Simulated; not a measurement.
# Ge2Zn2S7SeLi4, r2SCAN: a self-consistent calculation at fixed positions

Program: an electronic-structure code (development build), plane waves with its own PAW datasets. The cell is a crystal's, with a point defect. It was generated, and needn't be a real material.

## Input

Lengths are in Å, energies in eV and positions fractional. Keys for the starting density, mixing and convergence are left out.

```yaml
crystal:
  lattice:
    - [6.293319, 0.0935, -0.092995]
    - [0.098195, 6.537852, 0.049452]
    - [-0.214086, 0.057898, 7.76956]
  atoms:
    - { symbol: Ge, position: [0.846044, 0.337578, 0.021843] }
    - { symbol: Ge, position: [0.313257, 0.668033, 0.519781] }
    - { symbol: Zn, position: [0.295323, 0.171636, 0.766276] }
    - { symbol: Zn, position: [0.81641, 0.825647, 0.260169] }
    - { symbol: S, position: [0.121865, 0.296881, 0.029929] }
    - { symbol: S, position: [0.684146, 0.685581, 0.505655] }
    - { symbol: S, position: [0.680994, 0.20869, 0.77334] }
    - { symbol: Se, position: [0.167891, 0.811161, 0.241455] }
    - { symbol: S, position: [0.651637, 0.662159, 0.997458] }
    - { symbol: S, position: [0.194068, 0.348491, 0.511197] }
    - { symbol: S, position: [0.666996, 0.175784, 0.259712] }
    - { symbol: S, position: [0.169813, 0.849964, 0.727879] }
    - { symbol: Li, position: [0.35698, 0.158009, 0.30464] }
    - { symbol: Li, position: [0.82305, 0.818313, 0.763058] }
    - { symbol: Li, position: [0.304353, 0.65878, 0.003313] }
    - { symbol: Li, position: [0.793677, 0.320746, 0.532102] }
kpoints:
  mp_grid: { grid: [3, 3, 3], shift: [0.5, 0.0, 0.0] }
magnetization:
  spin_polarized: false
scf:
  occupations: { method: fermi_dirac }
  lower_state_search: "off"
hamiltonian:
  pseudopotentials: { kind: paw }
  xc: r2scan
basis:
  ecutwfc: 500
```

## Result

- Free energy: -27907.9981 eV per cell, -1744.2499 eV per atom (its zero depends on the PAW datasets)
- Energy extrapolated to zero smearing: -27907.9981 eV per cell
- Valence electrons: 122
- k-points at the start of the run: 14
- Spin: not polarised

Electrons near each atom are the smooth valence density's integral over a sphere (radii in Å: Ge 1.40, Zn 1.40, S 1.32, Se 1.40, Li 1.40). The spheres may overlap, only waves up to 11 Å⁻¹ are summed, and the values aren't ionic charges.

| Atom | Electrons |
|---|---|
| Ge 1 | 13.79 |
| Ge 2 | 13.09 |
| Zn 3 | 11.29 |
| Zn 4 | 11.47 |
| S 5 | 6.07 |
| S 6 | 5.37 |
| S 7 | 5.39 |
| Se 8 | 15.23 |
| S 9 | 5.36 |
| S 10 | 5.42 |
| S 11 | 5.40 |
| S 12 | 5.45 |
| Li 13 | 3.26 |
| Li 14 | 3.03 |
| Li 15 | 3.04 |
| Li 16 | 3.03 |

Long-wave Fourier components of the smooth valence density, as its integral over the cell times exp(-iG·r), in electrons:

| h k l | d, Å | Re | Im |
|---|---|---|---|
| 0 0 1 | 7.765 | 0.22 | -9.73 |
| 0 1 0 | 6.535 | 0.28 | 8.54 |
| 1 0 0 | 6.286 | 8.25 | -8.69 |
| 0 1 1 | 5.040 | 20.5 | -21.4 |
| 1 0 -1 | 4.991 | 1.74 | 26.9 |
| 0 1 -1 | 4.961 | -20.6 | -14.1 |
| 1 0 1 | 4.787 | 18.9 | 5.25 |
| 1 1 0 | 4.601 | 11.0 | -2.89 |
| 1 -1 0 | 4.463 | -7.70 | -5.20 |
| 1 1 -1 | 3.994 | -13.3 | -3.72 |
| 1 -1 -1 | 3.940 | -3.18 | -11.0 |
| 1 1 1 | 3.924 | 5.39 | -22.5 |
| 0 0 2 | 3.882 | -6.41 | -4.59 |
| 1 -1 1 | 3.803 | -5.61 | -0.19 |

This state isn't known to be the ground state.
